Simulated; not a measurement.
# VTe2, PBE: a self-consistent calculation at fixed positions

Program: an electronic-structure code (development build), plane waves with its own PAW datasets. The cell is a crystal's, with a point defect. It was generated, and needn't be a real material.

## Input

Lengths are in Å, energies in eV and positions fractional. Keys for the starting density, mixing and convergence are left out.

```yaml
crystal:
  lattice:
    - [1.991228, 3.434094, -0.015869]
    - [-2.003563, 3.441216, -0.039017]
    - [0.035973, -0.049244, 6.184556]
  atoms:
    - { symbol: V, position: [0.008585, 0.017353, 0.49716] }
    - { symbol: Te, position: [0.346807, 0.36999, 0.293836] }
    - { symbol: Te, position: [0.689058, 0.642087, 0.805207] }
kpoints:
  mp_grid: { grid: [5, 5, 3], shift: [0.0, 0.0, 0.5] }
magnetization:
  spin_polarized: false
scf:
  occupations: { method: fermi_dirac, width: 0.1397 }
  lower_state_search: "off"
hamiltonian:
  pseudopotentials: { kind: paw }
  xc: pbe
basis:
  ecutwfc: 420
```

## Result

- Free energy: -16872.4738 eV per cell, -5624.1579 eV per atom (its zero depends on the PAW datasets)
- Energy extrapolated to zero smearing: -16872.3275 eV per cell
- Valence electrons: 45
- k-points at the start of the run: 38
- Spin: not polarised

Electrons near each atom are the smooth valence density's integral over a sphere (radii in Å: V 1.40, Te 1.40). The spheres may overlap, only waves up to 11 Å⁻¹ are summed, and the values aren't ionic charges.

| Atom | Electrons |
|---|---|
| V 1 | 12.01 |
| Te 2 | 14.21 |
| Te 3 | 13.98 |

Long-wave Fourier components of the smooth valence density, as the integral over the cell of the density times exp(-iG·r), in electrons:

| h k l | d, Å | Re | Im |
|---|---|---|---|
| 0 0 1 | 6.184 | -10.5 | -0.48 |
| 0 1 0 | 3.459 | -4.71 | -0.48 |
| 1 0 0 | 3.449 | -0.82 | 0.62 |
| 1 1 0 | 3.437 | 1.70 | -0.35 |
| 0 0 2 | 3.092 | -7.15 | 11.5 |
| 0 1 -1 | 3.042 | 5.07 | 4.82 |
| 1 1 -1 | 3.025 | -25.8 | -1.37 |
| 1 0 1 | 3.014 | -23.6 | 7.24 |
| 1 0 -1 | 3.009 | 7.62 | 3.79 |
| 0 1 1 | 2.996 | -21.8 | 5.75 |
| 1 1 1 | 2.984 | 7.25 | -6.50 |
| 0 1 -2 | 2.326 | 15.1 | 4.69 |
| 1 1 -2 | 2.317 | 10.2 | 0.49 |
| 1 0 2 | 2.304 | 11.0 | -4.02 |

This state isn't known to be the ground state.
